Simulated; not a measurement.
# La4Ni2O8, PBE +U: a self-consistent calculation at fixed positions

Program: an electronic-structure code (development build), plane waves with its own PAW datasets. The cell matches entry 1533571 of the Crystallography Open Database, at 1.009 times its volume per atom.

## Input

Lengths are in Å, energies in eV and positions fractional. Keys for the starting density, mixing and convergence are left out.

```yaml
crystal:
  lattice:
    - [0.0, 0.0, 12.79131319]
    - [3.89599996, 0.0, 0.0]
    - [0.0, 3.89599996, 0.0]
  atoms:
    - { symbol: La, position: [0.3618, 0.0, 0.0], spin: 0.0 }
    - { symbol: La, position: [0.8618, 0.5, 0.5], spin: 0.0 }
    - { symbol: La, position: [0.1382, 0.5, 0.5], spin: 0.0 }
    - { symbol: La, position: [0.6382, 0.0, 0.0], spin: 0.0 }
    - { symbol: Ni, position: [0.0, 0.0, 0.0], spin: 2.0 }
    - { symbol: Ni, position: [0.5, 0.5, 0.5], spin: -2.0 }
    - { symbol: O, position: [0.0, 0.0, 0.5], spin: 0.0 }
    - { symbol: O, position: [0.5, 0.5, 0.0], spin: 0.0 }
    - { symbol: O, position: [0.0, 0.5, 0.0], spin: 0.0 }
    - { symbol: O, position: [0.5, 0.0, 0.5], spin: 0.0 }
    - { symbol: O, position: [0.175, 0.0, 0.0], spin: 0.0 }
    - { symbol: O, position: [0.675, 0.5, 0.5], spin: 0.0 }
    - { symbol: O, position: [0.325, 0.5, 0.5], spin: 0.0 }
    - { symbol: O, position: [0.825, 0.0, 0.0], spin: 0.0 }
kpoints:
  mp_grid: { grid: [2, 5, 5], shift: [0.0, 0.5, 0.5] }
magnetization:
  spin_polarized: true
scf:
  occupations: { method: fermi_dirac, width: 0.0987 }
hamiltonian:
  pseudopotentials: { kind: paw }
  xc: pbe
  hubbard:
    projectors: all-electron-ortho-atomic
    sites: [{ species: Ni, l: d, u_eff: 5.47 }]
basis:
  ecutwfc: 420
```

## Result

- Free energy: -41232.8472 eV per cell, -2945.2034 eV per atom (its zero depends on the PAW datasets)
- Energy extrapolated to zero smearing: -41232.8395 eV per cell
- Valence electrons: 128
- k-points at the start of the run: 12
- Spin: collinear
- Total spin moment of the cell: about 0.0 μB

Electrons near each atom are the smooth valence density's integral over a sphere (radii in Å: La 1.40, Ni 1.38, O 0.95). The spheres may overlap, only waves up to 11 Å⁻¹ are summed, and the values aren't ionic charges. The spin moments are the program's own, from other spheres that don't overlap.

| Atom | Electrons | Spin moment, μB |
|---|---|---|
| La 1 | 8.17 | 0.01 |
| La 2 | 8.17 | -0.01 |
| La 3 | 8.17 | -0.01 |
| La 4 | 8.17 | 0.01 |
| Ni 5 | 18.11 | 1.65 |
| Ni 6 | 18.11 | -1.65 |
| O 7 | 5.74 | 0.07 |
| O 8 | 5.74 | -0.07 |
| O 9 | 5.74 | 0.07 |
| O 10 | 5.74 | -0.07 |
| O 11 | 5.60 | 0.04 |
| O 12 | 5.60 | -0.04 |
| O 13 | 5.60 | -0.04 |
| O 14 | 5.60 | 0.04 |

Long-wave Fourier components of the smooth valence density, as its integral over the cell times exp(-iG·r), in electrons:

| h k l | d, Å | Re | Im |
|---|---|---|---|
| 2 0 0 | 6.396 | 37.3 | 0.00 |
| 1 0 1 | 3.727 | 24.4 | 0.00 |
| 1 0 -1 | 3.727 | 24.4 | 0.00 |
| 1 1 0 | 3.727 | 24.4 | 0.00 |
| 1 -1 0 | 3.727 | 24.4 | 0.00 |
| 4 0 0 | 3.198 | 24.0 | 0.00 |
| 3 0 1 | 2.876 | 21.8 | 0.00 |
| 3 0 -1 | 2.876 | 21.8 | 0.00 |
| 3 1 0 | 2.876 | 21.8 | 0.00 |
| 3 -1 0 | 2.876 | 21.8 | 0.00 |
| 0 1 1 | 2.755 | 39.7 | 0.00 |
| 0 1 -1 | 2.755 | 39.7 | 0.00 |
| 2 1 1 | 2.530 | -2.74 | 0.00 |
| 2 1 -1 | 2.530 | -2.74 | 0.00 |

This state isn't known to be the ground state.
